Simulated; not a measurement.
# Cu2W2O8, PBE: a self-consistent calculation at fixed positions

Program: an electronic-structure code (development build), plane waves with its own PAW datasets. The cell is a slab in vacuum. It was generated, and needn't be a real material.

## Input

Lengths are in Å, energies in eV and positions fractional. Keys for the starting density, mixing and convergence are left out.

```yaml
crystal:
  lattice:
    - [5.675182, 0.0, 0.0]
    - [-0.446859, 4.572635, 0.0]
    - [0.0, 0.0, 18.375106]
  atoms:
    - { symbol: Cu, position: [0.337877, 0.434543, 0.237529], spin: 1.0 }
    - { symbol: Cu, position: [0.656987, 0.468736, 0.107308], spin: 1.0 }
    - { symbol: W, position: [0.829287, 0.945138, 0.235259], spin: -1.0 }
    - { symbol: W, position: [0.174418, 0.957497, 0.10473], spin: 1.0 }
    - { symbol: O, position: [0.628419, 0.253556, 0.021009] }
    - { symbol: O, position: [0.353487, 0.740668, 0.058852] }
    - { symbol: O, position: [0.118131, 0.21383, 0.024057] }
    - { symbol: O, position: [0.884263, 0.772724, 0.060041] }
    - { symbol: O, position: [0.610765, 0.681317, 0.196489] }
    - { symbol: O, position: [0.385456, 0.211194, 0.148271] }
    - { symbol: O, position: [0.096923, 0.715546, 0.187608] }
    - { symbol: O, position: [0.904688, 0.202672, 0.155351] }
kpoints:
  mp_grid: { grid: [3, 4, 1], shift: [0.5, 0.0, 0.0] }
magnetization:
  spin_polarized: true
scf:
  occupations: { method: cold, width: 0.0813 }
hamiltonian:
  pseudopotentials: { kind: paw }
  xc: pbe
basis:
  ecutwfc: 420
```

## Result

- Free energy: -38543.9921 eV per cell, -3211.9993 eV per atom (its zero depends on the PAW datasets)
- Energy extrapolated to zero smearing: -38543.9919 eV per cell
- Valence electrons: 114
- k-points at the start of the run: 7
- Spin: collinear
- Total spin moment of the cell: about 0.2 μB

Electrons near each atom are the smooth valence density's integral over a sphere (radii in Å: Cu 1.40, W 1.40, O 0.95). The spheres may overlap, only waves up to 11 Å⁻¹ are summed, and the values aren't ionic charges. The spin moments are the program's own, from other spheres that don't overlap.

| Atom | Electrons | Spin moment, μB |
|---|---|---|
| Cu 1 | 18.45 | 0.02 |
| Cu 2 | 19.02 | 0.48 |
| W 3 | 12.72 | -0.43 |
| W 4 | 14.06 | 0.01 |
| O 5 | 5.18 | 1.31 |
| O 6 | 5.73 | 0.06 |
| O 7 | 5.41 | -0.37 |
| O 8 | 5.54 | 0.08 |
| O 9 | 5.77 | 0.02 |
| O 10 | 5.85 | 0.03 |
| O 11 | 5.70 | -0.03 |
| O 12 | 5.65 | 0.01 |

Long-wave Fourier components of the smooth valence density, as its integral over the cell times exp(-iG·r), in electrons:

| h k l | d, Å | Re | Im |
|---|---|---|---|
| 0 0 1 | 18.375 | 62.4 | -79.2 |
| 0 0 2 | 9.188 | -16.0 | -65.3 |
| 0 0 3 | 6.125 | -25.1 | -10.8 |
| 1 0 0 | 5.648 | -6.34 | -1.23 |
| 1 0 1 | 5.399 | -4.52 | 7.80 |
| 1 0 -1 | 5.399 | 0.12 | -3.32 |
| 1 0 2 | 4.812 | 6.44 | 8.40 |
| 1 0 -2 | 4.812 | 0.39 | 1.73 |
| 0 0 4 | 4.594 | 4.09 | -2.12 |
| 0 1 0 | 4.573 | -11.3 | -3.80 |
| 0 1 1 | 4.437 | -3.77 | 7.23 |
| 0 1 -1 | 4.437 | -3.14 | -13.8 |
| 1 0 3 | 4.152 | 10.3 | -2.42 |
| 1 0 -3 | 4.152 | -5.71 | -0.55 |

This state isn't known to be the ground state.
